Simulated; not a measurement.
# Be2, LDA: a self-consistent calculation at fixed positions

Program: an electronic-structure code (development build), plane waves with its own PAW datasets. The cell matches entry 9012027 of the Crystallography Open Database, at 1.015 times its volume per atom.

## Input

Lengths are in Å, energies in eV and positions fractional. Keys for the starting density, mixing and convergence are left out.

```yaml
crystal:
  lattice:
    - [2.33582025, 0.0, 0.0]
    - [-1.16791013, 2.02288004, 0.0]
    - [0.0, 0.0, 3.64026546]
  atoms:
    - { symbol: Be, position: [0.33333, 0.66667, 0.25] }
    - { symbol: Be, position: [0.66666, 0.33333, 0.75] }
kpoints:
  mp_grid: { grid: [9, 9, 5], shift: [0.0, 0.0, 0.0] }
magnetization:
  spin_polarized: false
scf:
  occupations: { method: fermi_dirac, width: 0.0106 }
  lower_state_search: "off"
hamiltonian:
  pseudopotentials: { kind: paw }
  xc: lda
basis:
  ecutwfc: 420
```

## Result

- Free energy: -176.3813 eV per cell, -88.1906 eV per atom (its zero depends on the PAW datasets)
- Energy extrapolated to zero smearing: -176.3812 eV per cell
- Valence electrons: 4
- k-points at the start of the run: 36
- Spin: not polarised

Electrons near each atom are the smooth valence density's integral over a sphere (radii in Å: Be 1.31). The spheres may overlap, only waves up to 11 Å⁻¹ are summed, and the values aren't ionic charges.

| Atom | Electrons |
|---|---|
| Be 1 | 2.20 |
| Be 2 | 2.20 |

Long-wave Fourier components of the smooth valence density, as its integral over the cell times exp(-iG·r), in electrons:

| h k l | d, Å | Re | Im |
|---|---|---|---|
| 1 0 0 | 2.023 | -0.10 | 0.00 |
| 1 -1 0 | 2.023 | -0.10 | 0.00 |
| 0 1 0 | 2.023 | -0.10 | 0.00 |
| 0 0 2 | 1.820 | 0.05 | 0.00 |
| 1 0 1 | 1.768 | 0.07 | 0.00 |
| 1 0 -1 | 1.768 | -0.07 | 0.00 |
| 1 -1 1 | 1.768 | -0.07 | 0.00 |
| 1 -1 -1 | 1.768 | 0.07 | 0.00 |
| 0 1 1 | 1.768 | -0.07 | 0.00 |
| 0 1 -1 | 1.768 | 0.07 | 0.00 |
| 0 1 2 | 1.353 | -0.04 | 0.00 |
| 0 1 -2 | 1.353 | -0.04 | 0.00 |
| 1 0 2 | 1.353 | -0.04 | 0.00 |
| 1 0 -2 | 1.353 | -0.04 | 0.00 |

This state isn't known to be the ground state.
